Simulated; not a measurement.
# Gd6Ge10, a composed functional: a self-consistent calculation at fixed positions

Program: an electronic-structure code (development build), plane waves with its own PAW datasets. The cell is disordered. It was generated, and needn't be a real material.

## Input

Lengths are in Å, energies in eV and positions fractional. Keys for the starting density, mixing and convergence are left out.

```yaml
crystal:
  lattice:
    - [6.695211, 0.624327, -2.162623]
    - [0.254175, 6.850656, -0.773633]
    - [-0.878058, 0.179144, 8.345307]
  atoms:
    - { symbol: Gd, position: [0.485281, 0.638574, 0.589618] }
    - { symbol: Gd, position: [0.254363, 0.957813, 0.810379] }
    - { symbol: Gd, position: [0.614552, 0.370005, 0.162198] }
    - { symbol: Gd, position: [0.486809, 0.900589, 0.266761] }
    - { symbol: Gd, position: [0.929227, 0.610779, 0.521324] }
    - { symbol: Gd, position: [0.923082, 0.355976, 0.846423] }
    - { symbol: Ge, position: [0.353054, 0.31039, 0.34148] }
    - { symbol: Ge, position: [0.173695, 0.225615, 0.518065] }
    - { symbol: Ge, position: [0.66129, 0.087734, 0.893247] }
    - { symbol: Ge, position: [0.832532, 0.894639, 0.159109] }
    - { symbol: Ge, position: [0.316277, 0.518815, 0.825614] }
    - { symbol: Ge, position: [0.005564, 0.49879, 0.205855] }
    - { symbol: Ge, position: [0.616065, 0.129377, 0.591992] }
    - { symbol: Ge, position: [0.890794, 0.033212, 0.475685] }
    - { symbol: Ge, position: [0.067296, 0.122769, 0.157985] }
    - { symbol: Ge, position: [0.210139, 0.620033, 0.069612] }
kpoints:
  mp_grid: { grid: [3, 3, 3], shift: [0.5, 0.5, 0.5] }
magnetization:
  spin_polarized: false
scf:
  occupations: { method: fermi_dirac, width: 0.0122 }
  lower_state_search: standard
hamiltonian:
  pseudopotentials: { kind: paw }
  xc: { exchange: r2scan, correlation: pbe }
basis:
  ecutwfc: 500
```

## Result

- Free energy: -99046.4494 eV per cell, -6190.4031 eV per atom (its zero depends on the PAW datasets)
- Energy extrapolated to zero smearing: -99046.4461 eV per cell
- Valence electrons: 248
- k-points at the start of the run: 14
- Spin: not polarised

Electrons near each atom are the smooth valence density's integral over a sphere (radii in Å: Gd 1.40, Ge 1.40). The spheres may overlap, only waves up to 11 Å⁻¹ are summed, and the values aren't ionic charges.

| Atom | Electrons |
|---|---|
| Gd 1 | 15.88 |
| Gd 2 | 15.87 |
| Gd 3 | 15.89 |
| Gd 4 | 15.97 |
| Gd 5 | 15.93 |
| Gd 6 | 15.93 |
| Ge 7 | 13.35 |
| Ge 8 | 13.03 |
| Ge 9 | 13.07 |
| Ge 10 | 13.01 |
| Ge 11 | 13.05 |
| Ge 12 | 13.22 |
| Ge 13 | 13.14 |
| Ge 14 | 13.17 |
| Ge 15 | 13.13 |
| Ge 16 | 13.13 |

Long-wave Fourier components of the smooth valence density, as its integral over the cell times exp(-iG·r), in electrons:

| h k l | d, Å | Re | Im |
|---|---|---|---|
| 0 0 1 | 7.682 | -5.80 | -15.4 |
| 0 1 0 | 6.809 | -0.95 | -22.6 |
| 1 0 0 | 6.413 | 5.08 | -6.75 |
| 1 0 -1 | 6.289 | -0.80 | 1.99 |
| 0 1 -1 | 5.185 | -4.18 | 1.84 |
| 1 1 -1 | 5.028 | 8.84 | -14.4 |
| 0 1 1 | 5.011 | -4.62 | -1.10 |
| 1 1 0 | 5.007 | -2.45 | 12.4 |
| 1 -1 0 | 4.391 | -14.4 | 24.7 |
| 1 -1 -1 | 4.297 | -23.6 | 23.5 |
| 1 0 1 | 4.180 | 13.0 | -11.8 |
| 1 0 -2 | 4.077 | 1.83 | 16.6 |
| 0 0 2 | 3.841 | -7.99 | -16.6 |
| 1 1 -2 | 3.699 | 2.35 | 34.9 |

This state isn't known to be the ground state.
